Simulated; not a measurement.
# Sr8Br8H8, r2SCAN: a self-consistent calculation at fixed positions

Program: an electronic-structure code (development build), plane waves with its own PAW datasets. The cell is a crystal's, with a point defect. It was generated, and needn't be a real material. It carries a charge of -2 e.

## Input

Lengths are in Å, energies in eV and positions fractional. Keys for the starting density, mixing and convergence are left out.

```yaml
crystal:
  lattice:
    - [4.235051, 4.225685, -7.254957]
    - [-0.0015, 8.460362, 0.004371]
    - [4.236826, 0.002996, 7.257741]
  atoms:
    - { symbol: Sr, position: [0.420904, 0.040351, 0.572543] }
    - { symbol: Sr, position: [0.428356, 0.539497, 0.576027] }
    - { symbol: Br, position: [0.91907, 0.290443, 0.072055] }
    - { symbol: Sr, position: [0.919249, 0.786786, 0.073481] }
    - { symbol: Sr, position: [0.336282, 0.322122, 0.184066] }
    - { symbol: Sr, position: [0.320313, 0.834531, 0.170236] }
    - { symbol: Sr, position: [0.829347, 0.083574, 0.679127] }
    - { symbol: Sr, position: [0.830318, 0.580309, 0.670474] }
    - { symbol: H, position: [0.997153, 0.999708, 0.994348] }
    - { symbol: H, position: [0.005109, 0.497867, 0.007091] }
    - { symbol: H, position: [0.501812, 0.253341, 0.496851] }
    - { symbol: H, position: [0.506552, 0.741596, 0.504074] }
    - { symbol: H, position: [0.25628, 0.120182, 0.260577] }
    - { symbol: H, position: [0.253081, 0.62233, 0.249987] }
    - { symbol: H, position: [0.747222, 0.392322, 0.752091] }
    - { symbol: H, position: [0.751473, 0.873408, 0.74337] }
    - { symbol: Br, position: [0.161904, 0.170198, 0.837656] }
    - { symbol: Br, position: [0.159788, 0.668904, 0.840343] }
    - { symbol: Sr, position: [0.662163, 0.421932, 0.348667] }
    - { symbol: Br, position: [0.657944, 0.926537, 0.337166] }
    - { symbol: Br, position: [0.086659, 0.451634, 0.414362] }
    - { symbol: Br, position: [0.095215, 0.958871, 0.410407] }
    - { symbol: Br, position: [0.5921, 0.197553, 0.912077] }
    - { symbol: Br, position: [0.591055, 0.705455, 0.908563] }
kpoints:
  mp_grid: { grid: [3, 3, 3], shift: [0.5, 0.0, 0.5] }
magnetization:
  spin_polarized: false
scf:
  occupations: { method: fermi_dirac, width: 0.0605 }
  lower_state_search: "off"
hamiltonian:
  pseudopotentials: { kind: paw }
  xc: r2scan
total_charge: -2
basis:
  ecutwfc: 500
```

## Result

- Free energy: -50922.5602 eV per cell, -2121.7733 eV per atom (its zero depends on the PAW datasets)
- Energy extrapolated to zero smearing: -50922.5594 eV per cell
- Valence electrons: 146
- k-points at the start of the run: 14
- Spin: not polarised

Electrons near each atom are the smooth valence density's integral over a sphere (radii in Å: Sr 1.40, Br 1.40, H 0.66). The spheres may overlap, only waves up to 11 Å⁻¹ are summed, and the values aren't ionic charges.

| Atom | Electrons |
|---|---|
| Sr 1 | 8.07 |
| Sr 2 | 8.11 |
| Br 3 | 6.20 |
| Sr 4 | 8.06 |
| Sr 5 | 8.12 |
| Sr 6 | 8.11 |
| Sr 7 | 8.11 |
| Sr 8 | 8.12 |
| H 9 | 0.68 |
| H 10 | 0.67 |
| H 11 | 0.70 |
| H 12 | 0.69 |
| H 13 | 0.69 |
| H 14 | 0.69 |
| H 15 | 0.65 |
| H 16 | 0.70 |
| Br 17 | 6.16 |
| Br 18 | 6.17 |
| Sr 19 | 8.11 |
| Br 20 | 6.17 |
| Br 21 | 6.15 |
| Br 22 | 6.16 |
| Br 23 | 6.16 |
| Br 24 | 6.16 |

Long-wave Fourier components of the smooth valence density, as the integral over the cell of the density times exp(-iG·r), in electrons:

| h k l | d, Å | Re | Im |
|---|---|---|---|
| 0 1 0 | 7.327 | -0.89 | 0.29 |
| 1 1 0 | 7.322 | 0.96 | 0.11 |
| 0 0 1 | 7.318 | -3.76 | -0.53 |
| 1 0 0 | 7.317 | -3.23 | 1.31 |
| 1 0 -1 | 7.257 | 24.1 | -4.12 |
| 0 1 1 | 5.964 | 2.06 | 3.82 |
| 1 1 -1 | 5.960 | -1.61 | 4.06 |
| 0 1 -1 | 4.638 | 2.88 | 2.29 |
| 1 1 1 | 4.637 | -0.75 | 2.16 |
| 1 -1 -1 | 4.609 | 3.40 | 0.85 |
| 2 1 -1 | 4.604 | -1.03 | -0.91 |
| 1 0 1 | 4.236 | 0.18 | 1.49 |
| 1 2 0 | 4.230 | 0.02 | 2.73 |
| 1 -1 0 | 4.227 | 0.91 | -4.56 |

This state isn't known to be the ground state.
